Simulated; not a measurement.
# Be2O2, BLYP: a self-consistent calculation at fixed positions

Program: an electronic-structure code (development build), plane waves with its own PAW datasets. The cell is strained, with displaced atoms. It was generated, and needn't be a real material.

## Input

Lengths are in Å, energies in eV and positions fractional. Keys for the starting density, mixing and convergence are left out.

```yaml
crystal:
  lattice:
    - [2.766153, -0.00233, -0.001945]
    - [-1.385095, 2.39355, 0.002975]
    - [-0.003157, 0.003754, 4.486377]
  atoms:
    - { symbol: Be, position: [0.353305, 0.677897, 0.012948] }
    - { symbol: Be, position: [0.683492, 0.357271, 0.499139] }
    - { symbol: O, position: [0.330759, 0.660086, 0.374428] }
    - { symbol: O, position: [0.656601, 0.328004, 0.879054] }
kpoints:
  mp_grid: { grid: [7, 7, 4], shift: [0.5, 0.5, 0.5] }
magnetization:
  spin_polarized: false
scf:
  occupations: { method: cold, width: 0.0556 }
  lower_state_search: "off"
hamiltonian:
  pseudopotentials: { kind: paw }
  xc: blyp
basis:
  ecutwfc: 420
```

## Result

- Free energy: -1331.2739 eV per cell, -332.8185 eV per atom (its zero depends on the PAW datasets)
- Energy extrapolated to zero smearing: -1331.2739 eV per cell
- Valence electrons: 16
- k-points at the start of the run: 98
- Spin: not polarised

Electrons near each atom are the smooth valence density's integral over a sphere (radii in Å: Be 1.31, O 0.95). The spheres may overlap, only waves up to 11 Å⁻¹ are summed, and the values aren't ionic charges.

| Atom | Electrons |
|---|---|
| Be 1 | 4.00 |
| Be 2 | 3.84 |
| O 3 | 5.92 |
| O 4 | 5.89 |

Long-wave Fourier components of the smooth valence density, as the integral over the cell of the density times exp(-iG·r), in electrons:

| h k l | d, Å | Re | Im |
|---|---|---|---|
| 0 0 1 | 4.486 | 0.12 | -0.19 |
| 1 -1 0 | 2.397 | -3.90 | 0.01 |
| 1 0 0 | 2.393 | -4.27 | -0.15 |
| 0 1 0 | 2.392 | -4.15 | -0.11 |
| 0 0 2 | 2.243 | 0.54 | 7.15 |
| 1 -1 -1 | 2.116 | -4.14 | -3.99 |
| 0 1 1 | 2.112 | 4.20 | -3.66 |
| 1 -1 1 | 2.112 | 4.09 | -3.88 |
| 1 0 -1 | 2.112 | 3.76 | 3.93 |
| 1 0 1 | 2.111 | -4.22 | 3.70 |
| 0 1 -1 | 2.110 | -3.87 | -4.07 |
| 1 -1 -2 | 1.639 | -0.04 | 1.95 |
| 0 1 2 | 1.638 | 0.02 | -2.31 |
| 1 0 -2 | 1.637 | -0.16 | 2.37 |

This state isn't known to be the ground state.
